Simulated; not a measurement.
# Hg2Bi4Se8, r2SCAN: a self-consistent calculation at fixed positions

Program: an electronic-structure code (development build), plane waves with its own PAW datasets. The cell is a known structure type with other elements put in, then strained and with its atoms displaced. It was generated, and needn't be a real material.

## Input

Lengths are in Å, energies in eV and positions fractional. Keys for the starting density, mixing and convergence are left out.

```yaml
crystal:
  lattice:
    - [-0.116736, 4.27245, 0.017712]
    - [7.480903, -2.339938, -0.135735]
    - [-0.31854, 2.09567, -13.132373]
  atoms:
    - { symbol: Hg, position: [0.022223, 0.014823, 0.986845] }
    - { symbol: Hg, position: [0.994479, 0.414671, 0.51326] }
    - { symbol: Bi, position: [0.266149, 0.103587, 0.625104] }
    - { symbol: Bi, position: [0.806312, 0.957048, 0.339324] }
    - { symbol: Bi, position: [0.282206, 0.522095, 0.872226] }
    - { symbol: Bi, position: [0.716792, 0.423085, 0.134336] }
    - { symbol: Se, position: [0.664922, 0.299596, 0.949079] }
    - { symbol: Se, position: [0.210949, 0.673842, 0.079421] }
    - { symbol: Se, position: [0.004162, 0.837385, 0.853468] }
    - { symbol: Se, position: [0.012957, 0.161922, 0.14142] }
    - { symbol: Se, position: [0.607742, 0.861281, 0.579113] }
    - { symbol: Se, position: [0.374246, 0.184826, 0.434299] }
    - { symbol: Se, position: [0.763984, 0.351065, 0.673578] }
    - { symbol: Se, position: [0.152298, 0.651342, 0.314088] }
kpoints:
  mp_grid: { grid: [5, 3, 2], shift: [0.5, 0.5, 0.0] }
magnetization:
  spin_polarized: false
scf:
  occupations: { method: fermi_dirac }
  lower_state_search: "off"
hamiltonian:
  pseudopotentials: { kind: paw }
  xc: r2scan
basis:
  ecutwfc: 500
```

## Result

- Free energy: -121124.6740 eV per cell, -8651.7624 eV per atom (its zero depends on the PAW datasets)
- Energy extrapolated to zero smearing: -121124.6678 eV per cell
- Valence electrons: 228
- k-points at the start of the run: 16
- Spin: not polarised

Electrons near each atom are the smooth valence density's integral over a sphere (radii in Å: Hg 1.40, Bi 1.40, Se 1.40). The spheres may overlap, only waves up to 11 Å⁻¹ are summed, and the values aren't ionic charges.

| Atom | Electrons |
|---|---|
| Hg 1 | 18.96 |
| Hg 2 | 18.69 |
| Bi 3 | 12.84 |
| Bi 4 | 12.54 |
| Bi 5 | 12.60 |
| Bi 6 | 12.87 |
| Se 7 | 15.12 |
| Se 8 | 15.11 |
| Se 9 | 15.27 |
| Se 10 | 15.27 |
| Se 11 | 14.93 |
| Se 12 | 15.10 |
| Se 13 | 15.40 |
| Se 14 | 14.81 |

Long-wave Fourier components of the smooth valence density, as its integral over the cell times exp(-iG·r), in electrons:

| h k l | d, Å | Re | Im |
|---|---|---|---|
| 0 0 1 | 13.143 | 8.16 | -0.73 |
| 0 1 0 | 7.415 | 3.17 | -22.5 |
| 0 0 2 | 6.572 | 39.9 | -8.04 |
| 0 1 -1 | 6.467 | -8.88 | 8.72 |
| 0 1 1 | 6.450 | 1.36 | 10.1 |
| 0 1 -2 | 4.926 | 28.9 | -24.0 |
| 0 1 2 | 4.911 | -13.7 | -14.5 |
| 0 0 3 | 4.381 | 6.12 | 15.2 |
| 1 -1 0 | 4.115 | -15.3 | -6.51 |
| 1 -1 1 | 4.107 | 30.1 | -5.86 |
| 1 0 0 | 4.000 | 39.8 | -3.61 |
| 1 0 1 | 3.991 | 13.1 | -13.7 |
| 0 1 -3 | 3.777 | 34.2 | -3.92 |
| 1 -1 -1 | 3.768 | 1.36 | -13.2 |

This state isn't known to be the ground state.
